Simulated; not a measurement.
# PdMn3NCl4Os, r2SCAN: a self-consistent calculation at fixed positions

Program: an electronic-structure code (development build), plane waves with its own PAW datasets. The cell is a stack of two films. It was generated, and needn't be a real material.

## Input

Lengths are in Å, energies in eV and positions fractional. Keys for the starting density, mixing and convergence are left out.

```yaml
crystal:
  lattice:
    - [5.378763, 0.104226, -0.174202]
    - [0.069073, 3.793757, -0.07296]
    - [-0.266006, -0.16811, 8.572585]
  atoms:
    - { symbol: Pd, position: [0.365003, 0.969117, 0.077094] }
    - { symbol: Mn, position: [0.888491, 0.923164, 0.069269] }
    - { symbol: Mn, position: [0.620243, 0.423159, 0.261936] }
    - { symbol: Mn, position: [0.090985, 0.338992, 0.236583] }
    - { symbol: "N", position: [0.867662, 0.449389, 0.064811] }
    - { symbol: Cl, position: [0.153588, 0.733329, 0.756298] }
    - { symbol: Cl, position: [0.504142, 0.707048, 0.58369] }
    - { symbol: Os, position: [0.307584, 0.292243, 0.681324] }
    - { symbol: Cl, position: [0.556724, 0.148238, 0.847788] }
    - { symbol: Cl, position: [0.037403, 0.225285, 0.490139] }
kpoints:
  mp_grid: { grid: [4, 5, 2], shift: [0.0, 0.5, 0.5] }
magnetization:
  spin_polarized: false
scf:
  occupations: { method: fermi_dirac }
  lower_state_search: "off"
hamiltonian:
  pseudopotentials: { kind: paw }
  xc: r2scan
basis:
  ecutwfc: 500
```

## Result

- Free energy: -34804.9429 eV per cell, -3480.4943 eV per atom (its zero depends on the PAW datasets)
- Energy extrapolated to zero smearing: -34804.7190 eV per cell
- Valence electrons: 112
- k-points at the start of the run: 20
- Spin: not polarised

Electrons near each atom are the smooth valence density's integral over a sphere (radii in Å: Pd 1.40, Mn 1.40, N 1.02, Cl 1.28, Os 1.40). The spheres may overlap, only waves up to 11 Å⁻¹ are summed, and the values aren't ionic charges.

| Atom | Electrons |
|---|---|
| Pd 1 | 17.30 |
| Mn 2 | 15.01 |
| Mn 3 | 14.05 |
| Mn 4 | 14.85 |
| N 5 | 4.92 |
| Cl 6 | 6.92 |
| Cl 7 | 6.51 |
| Os 8 | 16.30 |
| Cl 9 | 6.81 |
| Cl 10 | 6.52 |

Long-wave Fourier components of the smooth valence density, as its integral over the cell times exp(-iG·r), in electrons:

| h k l | d, Å | Re | Im |
|---|---|---|---|
| 0 0 1 | 8.555 | 18.3 | -16.3 |
| 1 0 0 | 5.368 | -2.57 | -14.1 |
| 1 0 -1 | 4.680 | -11.6 | 16.0 |
| 1 0 1 | 4.425 | 16.8 | -3.94 |
| 0 0 2 | 4.277 | -12.4 | -32.3 |
| 0 1 0 | 3.790 | 2.17 | -18.4 |
| 0 1 -1 | 3.514 | 26.5 | 2.99 |
| 1 0 -2 | 3.452 | 15.2 | 8.32 |
| 0 1 1 | 3.418 | 13.5 | 13.7 |
| 1 0 2 | 3.248 | -5.86 | 6.36 |
| 1 1 0 | 3.150 | -8.21 | -6.89 |
| 1 -1 0 | 3.045 | 6.97 | -3.92 |
| 1 1 -1 | 3.022 | 15.3 | 6.45 |
| 1 1 1 | 2.893 | -19.1 | -0.70 |

This state isn't known to be the ground state.
